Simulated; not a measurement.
# Pd2Re6, r2SCAN: a self-consistent calculation at fixed positions

Program: an electronic-structure code (development build), plane waves with its own PAW datasets. The cell is a known structure type with other elements put in, at an estimated volume. It was generated, and needn't be a real material.

## Input

Lengths are in Å, energies in eV and positions fractional. Keys for the starting density, mixing and convergence are left out.

```yaml
crystal:
  lattice:
    - [3.07119713, 0.0, 0.0]
    - [1.53559856, -4.94845293, 0.0]
    - [0.0, 0.0, -7.71306229]
  atoms:
    - { symbol: Pd, position: [0.744, 0.512, 0.75] }
    - { symbol: Pd, position: [0.256, 0.488, 0.25] }
    - { symbol: Re, position: [0.4262, 0.1476, 0.75] }
    - { symbol: Re, position: [0.5738, 0.8524, 0.25] }
    - { symbol: Re, position: [0.1345, 0.731, 0.938] }
    - { symbol: Re, position: [0.8655, 0.269, 0.438] }
    - { symbol: Re, position: [0.8655, 0.269, 0.062] }
    - { symbol: Re, position: [0.1345, 0.731, 0.562] }
kpoints:
  mp_grid: { grid: [6, 4, 3], shift: [0.0, 0.5, 0.5] }
magnetization:
  spin_polarized: false
scf:
  occupations: { method: fermi_dirac, width: 0.0415 }
  lower_state_search: "off"
hamiltonian:
  pseudopotentials: { kind: paw }
  xc: r2scan
basis:
  ecutwfc: 500
```

## Result

- Free energy: -79246.3476 eV per cell, -9905.7934 eV per atom (its zero depends on the PAW datasets)
- Energy extrapolated to zero smearing: -79246.3168 eV per cell
- Valence electrons: 126
- k-points at the start of the run: 24
- Spin: not polarised

Electrons near each atom are the smooth valence density's integral over a sphere (radii in Å: Pd 1.40, Re 1.40). The spheres may overlap, only waves up to 11 Å⁻¹ are summed, and the values aren't ionic charges.

| Atom | Electrons |
|---|---|
| Pd 1 | 18.72 |
| Pd 2 | 18.72 |
| Re 3 | 13.79 |
| Re 4 | 13.79 |
| Re 5 | 13.88 |
| Re 6 | 13.88 |
| Re 7 | 13.88 |
| Re 8 | 13.88 |

Long-wave Fourier components of the smooth valence density, as its integral over the cell times exp(-iG·r), in electrons:

| h k l | d, Å | Re | Im |
|---|---|---|---|
| 0 1 0 | 4.949 | -21.5 | 0.00 |
| 0 1 1 | 4.165 | -1.16 | 0.00 |
| 0 1 -1 | 4.165 | 1.16 | 0.00 |
| 0 0 2 | 3.857 | -18.5 | 0.00 |
| 0 1 2 | 3.042 | 10.6 | 0.00 |
| 0 1 -2 | 3.042 | 10.6 | 0.00 |
| 1 0 0 | 2.933 | 6.09 | 0.00 |
| 1 1 0 | 2.933 | 6.08 | 0.00 |
| 1 0 1 | 2.742 | -6.38 | 0.00 |
| 1 0 -1 | 2.742 | 6.38 | 0.00 |
| 1 1 1 | 2.742 | 6.38 | 0.00 |
| 1 1 -1 | 2.742 | -6.38 | 0.00 |
| 0 2 0 | 2.474 | -9.41 | 0.00 |
| 0 2 1 | 2.356 | 16.4 | 0.00 |

This state isn't known to be the ground state.
